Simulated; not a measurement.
# Pb2Tl4Zr2S8, a composed functional: a self-consistent calculation at fixed positions

Program: an electronic-structure code (development build), plane waves with its own PAW datasets. The cell is strained, with displaced atoms. It was generated, and needn't be a real material.

## Input

Lengths are in Å, energies in eV and positions fractional. Keys for the starting density, mixing and convergence are left out.

```yaml
crystal:
  lattice:
    - [-0.027886, 8.168492, 0.069415]
    - [7.60711, -4.11048, 0.126708]
    - [2.036714, -0.061413, -6.209801]
  atoms:
    - { symbol: Pb, position: [0.631045, 0.999698, 0.761443] }
    - { symbol: Pb, position: [0.370973, 0.008938, 0.258677] }
    - { symbol: Tl, position: [0.615243, 0.501943, 0.768846] }
    - { symbol: Tl, position: [0.118478, 0.50163, 0.730974] }
    - { symbol: Tl, position: [0.376905, 0.498899, 0.220452] }
    - { symbol: Tl, position: [0.875136, 0.499144, 0.260674] }
    - { symbol: Zr, position: [0.121311, 0.997553, 0.755577] }
    - { symbol: Zr, position: [0.8906, 0.992339, 0.268034] }
    - { symbol: S, position: [0.20395, 0.183725, 0.001495] }
    - { symbol: S, position: [0.997379, 0.799074, 0.499699] }
    - { symbol: S, position: [0.797639, 0.799687, 0.00776] }
    - { symbol: S, position: [0.017195, 0.209472, 0.499998] }
    - { symbol: S, position: [0.437449, 0.211272, 0.535979] }
    - { symbol: S, position: [0.223287, 0.789098, 0.977207] }
    - { symbol: S, position: [0.561156, 0.786849, 0.464553] }
    - { symbol: S, position: [0.763614, 0.216107, 0.041128] }
kpoints:
  mp_grid: { grid: [3, 3, 3], shift: [0.5, 0.5, 0.0] }
magnetization:
  spin_polarized: false
scf:
  occupations: { method: fermi_dirac, width: 0.0164 }
  lower_state_search: "off"
hamiltonian:
  pseudopotentials: { kind: paw }
  xc: { exchange: rpw86, correlation: pbe }
basis:
  ecutwfc: 420
```

## Result

- Free energy: -85878.5297 eV per cell, -5367.4081 eV per atom (its zero depends on the PAW datasets)
- Energy extrapolated to zero smearing: -85878.5297 eV per cell
- Valence electrons: 152
- k-points at the start of the run: 14
- Spin: not polarised

Electrons near each atom are the smooth valence density's integral over a sphere (radii in Å: Pb 1.40, Tl 1.40, Zr 1.40, S 1.32). The spheres may overlap, only waves up to 11 Å⁻¹ are summed, and the values aren't ionic charges.

| Atom | Electrons |
|---|---|
| Pb 1 | 11.88 |
| Pb 2 | 11.94 |
| Tl 3 | 11.19 |
| Tl 4 | 11.17 |
| Tl 5 | 11.18 |
| Tl 6 | 11.19 |
| Zr 7 | 10.11 |
| Zr 8 | 10.04 |
| S 9 | 5.48 |
| S 10 | 5.49 |
| S 11 | 5.43 |
| S 12 | 5.42 |
| S 13 | 5.38 |
| S 14 | 5.38 |
| S 15 | 5.35 |
| S 16 | 5.32 |

Long-wave Fourier components of the smooth valence density, as its integral over the cell times exp(-iG·r), in electrons:

| h k l | d, Å | Re | Im |
|---|---|---|---|
| 0 1 0 | 7.265 | 11.0 | 0.20 |
| 1 -1 0 | 7.124 | 5.36 | -2.55 |
| 1 0 0 | 7.116 | 3.49 | -1.01 |
| 0 0 1 | 6.251 | 0.75 | -0.76 |
| 0 1 1 | 5.616 | -1.37 | 0.14 |
| 1 -1 -1 | 5.116 | 1.42 | 0.01 |
| 1 0 1 | 5.025 | -2.09 | -0.21 |
| 1 0 -1 | 4.425 | -0.38 | 0.82 |
| 1 -1 1 | 4.369 | -2.99 | -1.16 |
| 0 1 -1 | 4.175 | -0.71 | 0.37 |
| 1 -2 0 | 4.168 | -0.07 | -2.76 |
| 1 1 0 | 4.164 | -3.11 | 0.12 |
| 2 -1 0 | 4.084 | -4.86 | -1.07 |
| 1 -2 -1 | 3.977 | -0.41 | 1.22 |

This state isn't known to be the ground state.
